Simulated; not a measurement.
# Pb2Ag2Br2O2, PBE: a self-consistent calculation at fixed positions

Program: an electronic-structure code (development build), plane waves with its own PAW datasets. The cell matches entry 1509154 of the Crystallography Open Database, at 1.001 times its volume per atom.

## Input

Lengths are in Å, energies in eV and positions fractional. Keys for the starting density, mixing and convergence are left out.

```yaml
crystal:
  lattice:
    - [3.98272, 0.0, 0.0]
    - [0.0, 3.98272, 0.0]
    - [0.0, 0.0, 11.074784]
  atoms:
    - { symbol: Pb, position: [0.25, 0.25, 0.8912] }
    - { symbol: Pb, position: [0.75, 0.75, 0.1088] }
    - { symbol: Ag, position: [0.25, 0.25, 0.3447] }
    - { symbol: Ag, position: [0.75, 0.75, 0.6553] }
    - { symbol: Br, position: [0.25, 0.25, 0.596] }
    - { symbol: Br, position: [0.75, 0.75, 0.404] }
    - { symbol: O, position: [0.75, 0.25, 0.0] }
    - { symbol: O, position: [0.25, 0.75, 0.0] }
kpoints:
  mp_grid: { grid: [5, 5, 2], shift: [0.0, 0.0, 0.5] }
magnetization:
  spin_polarized: false
scf:
  occupations: { method: methfessel_paxton, width: 0.0477 }
  lower_state_search: "off"
hamiltonian:
  pseudopotentials: { kind: paw }
  xc: pbe
basis:
  ecutwfc: 420
```

## Result

- Free energy: -45694.4280 eV per cell, -5711.8035 eV per atom (its zero depends on the PAW datasets)
- Energy extrapolated to zero smearing: -45694.4280 eV per cell
- Valence electrons: 92
- k-points at the start of the run: 6
- Spin: not polarised

Electrons near each atom are the smooth valence density's integral over a sphere (radii in Å: Pb 1.40, Ag 1.40, Br 1.40, O 0.95). The spheres may overlap, only waves up to 11 Å⁻¹ are summed, and the values aren't ionic charges.

| Atom | Electrons |
|---|---|
| Pb 1 | 11.98 |
| Pb 2 | 11.98 |
| Ag 3 | 17.85 |
| Ag 4 | 17.85 |
| Br 5 | 6.09 |
| Br 6 | 6.09 |
| O 7 | 5.63 |
| O 8 | 5.63 |

Long-wave Fourier components of the smooth valence density, as its integral over the cell times exp(-iG·r), in electrons:

| h k l | d, Å | Re | Im |
|---|---|---|---|
| 0 0 1 | 11.075 | 0.92 | 0.00 |
| 0 0 2 | 5.537 | 7.27 | 0.00 |
| 0 1 1 | 3.748 | -7.77 | 0.00 |
| 0 1 -1 | 3.748 | 7.77 | 0.00 |
| 1 0 1 | 3.748 | -7.77 | 0.00 |
| 1 0 -1 | 3.748 | 7.77 | 0.00 |
| 0 0 3 | 3.692 | 31.6 | 0.00 |
| 0 1 2 | 3.233 | 34.4 | 0.00 |
| 0 1 -2 | 3.233 | -34.4 | 0.00 |
| 1 0 2 | 3.233 | 34.4 | 0.00 |
| 1 0 -2 | 3.233 | -34.4 | 0.00 |
| 1 1 0 | 2.816 | -34.5 | 0.00 |
| 1 -1 0 | 2.816 | 34.5 | 0.00 |
| 0 0 4 | 2.769 | -25.0 | 0.00 |

This state isn't known to be the ground state.
